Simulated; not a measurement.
# KO2, r2SCAN: a self-consistent calculation at fixed positions

Program: an electronic-structure code (development build), plane waves with its own PAW datasets. The cell is a known structure type with other elements put in, then strained and with its atoms displaced. It was generated, and needn't be a real material.

## Input

Lengths are in Å, energies in eV and positions fractional. Keys for the starting density, mixing and convergence are left out.

```yaml
crystal:
  lattice:
    - [0.016474, 2.96736, 2.992467]
    - [2.99431, 0.001092, 3.007849]
    - [2.984501, 2.972933, 0.010901]
  atoms:
    - { symbol: K, position: [0.987403, 0.969001, 0.026158] }
    - { symbol: O, position: [0.236337, 0.179702, 0.235282] }
    - { symbol: O, position: [0.753473, 0.727291, 0.711538] }
kpoints:
  mp_grid: { grid: [5, 5, 5], shift: [0.5, 0.5, 0.0] }
magnetization:
  spin_polarized: false
scf:
  occupations: { method: fermi_dirac, width: 0.1083 }
  lower_state_search: "off"
hamiltonian:
  pseudopotentials: { kind: paw }
  xc: r2scan
basis:
  ecutwfc: 500
```

## Result

- Free energy: -2671.5393 eV per cell, -890.5131 eV per atom (its zero depends on the PAW datasets)
- Energy extrapolated to zero smearing: -2671.3922 eV per cell
- Valence electrons: 21
- k-points at the start of the run: 63
- Spin: not polarised

Electrons near each atom are the smooth valence density's integral over a sphere (radii in Å: K 1.40, O 0.95). The spheres may overlap, only waves up to 11 Å⁻¹ are summed, and the values aren't ionic charges.

| Atom | Electrons |
|---|---|
| K 1 | 7.99 |
| O 2 | 5.22 |
| O 3 | 5.22 |

Long-wave Fourier components of the smooth valence density, as the integral over the cell of the density times exp(-iG·r), in electrons:

| h k l | d, Å | Re | Im |
|---|---|---|---|
| 1 1 1 | 3.454 | 4.59 | 0.06 |
| 0 1 0 | 3.452 | 6.94 | 1.51 |
| 0 0 1 | 3.437 | 4.91 | -1.04 |
| 1 0 0 | 3.429 | 6.16 | 0.47 |
| 1 1 0 | 2.995 | -3.14 | -1.32 |
| 0 1 1 | 2.981 | -2.64 | -3.64 |
| 1 0 1 | 2.970 | -3.39 | -2.12 |
| 1 2 1 | 2.122 | 7.37 | 5.21 |
| 0 1 -1 | 2.110 | 9.01 | 1.89 |
| 2 1 1 | 2.107 | 8.44 | 3.65 |
| 1 1 2 | 2.106 | 8.11 | 3.61 |
| 1 0 -1 | 2.103 | 9.19 | -0.05 |
| 1 -1 0 | 2.102 | 9.09 | -1.94 |
| 1 2 0 | 1.808 | 0.73 | 0.09 |

This state isn't known to be the ground state.
